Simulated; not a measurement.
# Ce2In2F4O2, PBE: a self-consistent calculation at fixed positions

Program: an electronic-structure code (development build), plane waves with its own PAW datasets. The cell is a known structure type with other elements put in, then strained and with its atoms displaced. It was generated, and needn't be a real material.

## Input

Lengths are in Å, energies in eV and positions fractional. Keys for the starting density, mixing and convergence are left out.

```yaml
crystal:
  lattice:
    - [3.673102, -0.097311, 0.008425]
    - [-0.097169, 3.570748, -0.006631]
    - [0.026833, -0.021153, 11.623341]
  atoms:
    - { symbol: Ce, position: [0.244241, 0.245149, 0.093599] }
    - { symbol: Ce, position: [0.763046, 0.748722, 0.908324] }
    - { symbol: In, position: [0.261685, 0.250263, 0.610039] }
    - { symbol: In, position: [0.747575, 0.74157, 0.387484] }
    - { symbol: F, position: [0.267379, 0.254526, 0.406583] }
    - { symbol: F, position: [0.75957, 0.743333, 0.59304] }
    - { symbol: F, position: [0.250355, 0.273687, 0.789083] }
    - { symbol: F, position: [0.743069, 0.741047, 0.20217] }
    - { symbol: O, position: [0.757737, 0.243216, 0.9991] }
    - { symbol: O, position: [0.251631, 0.748272, 0.00441] }
kpoints:
  mp_grid: { grid: [5, 5, 2], shift: [0.0, 0.0, 0.5] }
magnetization:
  spin_polarized: false
scf:
  occupations: { method: fermi_dirac }
  lower_state_search: "off"
hamiltonian:
  pseudopotentials: { kind: paw }
  xc: pbe
basis:
  ecutwfc: 420
```

## Result

- Free energy: -28720.9916 eV per cell, -2872.0992 eV per atom (its zero depends on the PAW datasets)
- Energy extrapolated to zero smearing: -28720.7638 eV per cell
- Valence electrons: 90
- k-points at the start of the run: 25
- Spin: not polarised

Electrons near each atom are the smooth valence density's integral over a sphere (radii in Å: Ce 1.40, In 1.40, F 0.96, O 0.95). The spheres may overlap, only waves up to 11 Å⁻¹ are summed, and the values aren't ionic charges.

| Atom | Electrons |
|---|---|
| Ce 1 | 9.98 |
| Ce 2 | 9.96 |
| In 3 | 11.44 |
| In 4 | 11.41 |
| F 5 | 6.68 |
| F 6 | 6.67 |
| F 7 | 6.70 |
| F 8 | 6.70 |
| O 9 | 6.00 |
| O 10 | 6.00 |

Long-wave Fourier components of the smooth valence density, as its integral over the cell times exp(-iG·r), in electrons:

| h k l | d, Å | Re | Im |
|---|---|---|---|
| 0 0 1 | 11.623 | 3.53 | -0.30 |
| 0 0 2 | 5.812 | 16.1 | -0.88 |
| 0 0 3 | 3.874 | 10.7 | -0.80 |
| 1 0 0 | 3.669 | -0.40 | 0.02 |
| 0 1 0 | 3.567 | -1.78 | 0.05 |
| 1 0 1 | 3.503 | 10.7 | 0.96 |
| 1 0 -1 | 3.494 | -7.75 | -0.23 |
| 0 1 -1 | 3.413 | -8.82 | 0.85 |
| 0 1 1 | 3.407 | 10.1 | 0.03 |
| 1 0 2 | 3.109 | -8.30 | 0.15 |
| 1 0 -2 | 3.096 | 9.03 | 0.27 |
| 0 1 -2 | 3.045 | 8.64 | 0.85 |
| 0 1 2 | 3.035 | -6.66 | -0.55 |
| 0 0 4 | 2.906 | -13.9 | -0.18 |

This state isn't known to be the ground state.
